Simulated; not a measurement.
# RuCl3, PBE: a self-consistent calculation at fixed positions

Program: an electronic-structure code (development build), plane waves with its own PAW datasets. The cell is a known structure type with other elements put in, at an estimated volume. It was generated, and needn't be a real material.

## Input

Lengths are in Å, energies in eV and positions fractional. Keys for the starting density, mixing and convergence are left out.

```yaml
crystal:
  lattice:
    - [5.170465, 0.0, 0.0]
    - [0.0, 5.170465, 0.0]
    - [0.0, 0.0, 5.170465]
  atoms:
    - { symbol: Ru, position: [0.0, 0.0, 0.0] }
    - { symbol: Cl, position: [0.5, 0.0, 0.0] }
    - { symbol: Cl, position: [0.0, 0.5, 0.0] }
    - { symbol: Cl, position: [0.0, 0.0, 0.5] }
kpoints:
  mp_grid: { grid: [4, 4, 4], shift: [0.0, 0.0, 0.0] }
magnetization:
  spin_polarized: false
scf:
  occupations: { method: gaussian, width: 0.1882 }
  lower_state_search: "off"
hamiltonian:
  pseudopotentials: { kind: paw }
  xc: pbe
basis:
  ecutwfc: 420
```

## Result

- Free energy: -9117.0201 eV per cell, -2279.2550 eV per atom (its zero depends on the PAW datasets)
- Energy extrapolated to zero smearing: -9116.9399 eV per cell
- Valence electrons: 37
- k-points at the start of the run: 10
- Spin: not polarised

Electrons near each atom are the smooth valence density's integral over a sphere (radii in Å: Ru 1.40, Cl 1.28). The spheres may overlap, only waves up to 11 Å⁻¹ are summed, and the values aren't ionic charges.

| Atom | Electrons |
|---|---|
| Ru 1 | 14.49 |
| Cl 2 | 6.09 |
| Cl 3 | 6.09 |
| Cl 4 | 6.09 |

Long-wave Fourier components of the smooth valence density, as the integral over the cell of the density times exp(-iG·r), in electrons:

| h k l | d, Å | Re | Im |
|---|---|---|---|
| 0 0 1 | 5.170 | 18.5 | 0.00 |
| 0 1 0 | 5.170 | 18.5 | 0.00 |
| 1 0 0 | 5.170 | 18.5 | 0.00 |
| 0 1 1 | 3.656 | 6.61 | 0.00 |
| 0 1 -1 | 3.656 | 6.61 | 0.00 |
| 1 0 1 | 3.656 | 6.61 | 0.00 |
| 1 0 -1 | 3.656 | 6.61 | 0.00 |
| 1 1 0 | 3.656 | 6.61 | 0.00 |
| 1 -1 0 | 3.656 | 6.61 | 0.00 |
| 1 1 1 | 2.985 | -0.78 | 0.00 |
| 1 1 -1 | 2.985 | -0.78 | 0.00 |
| 1 -1 1 | 2.985 | -0.78 | 0.00 |
| 1 -1 -1 | 2.985 | -0.78 | 0.00 |
| 0 0 2 | 2.585 | 16.3 | 0.00 |

This state isn't known to be the ground state.
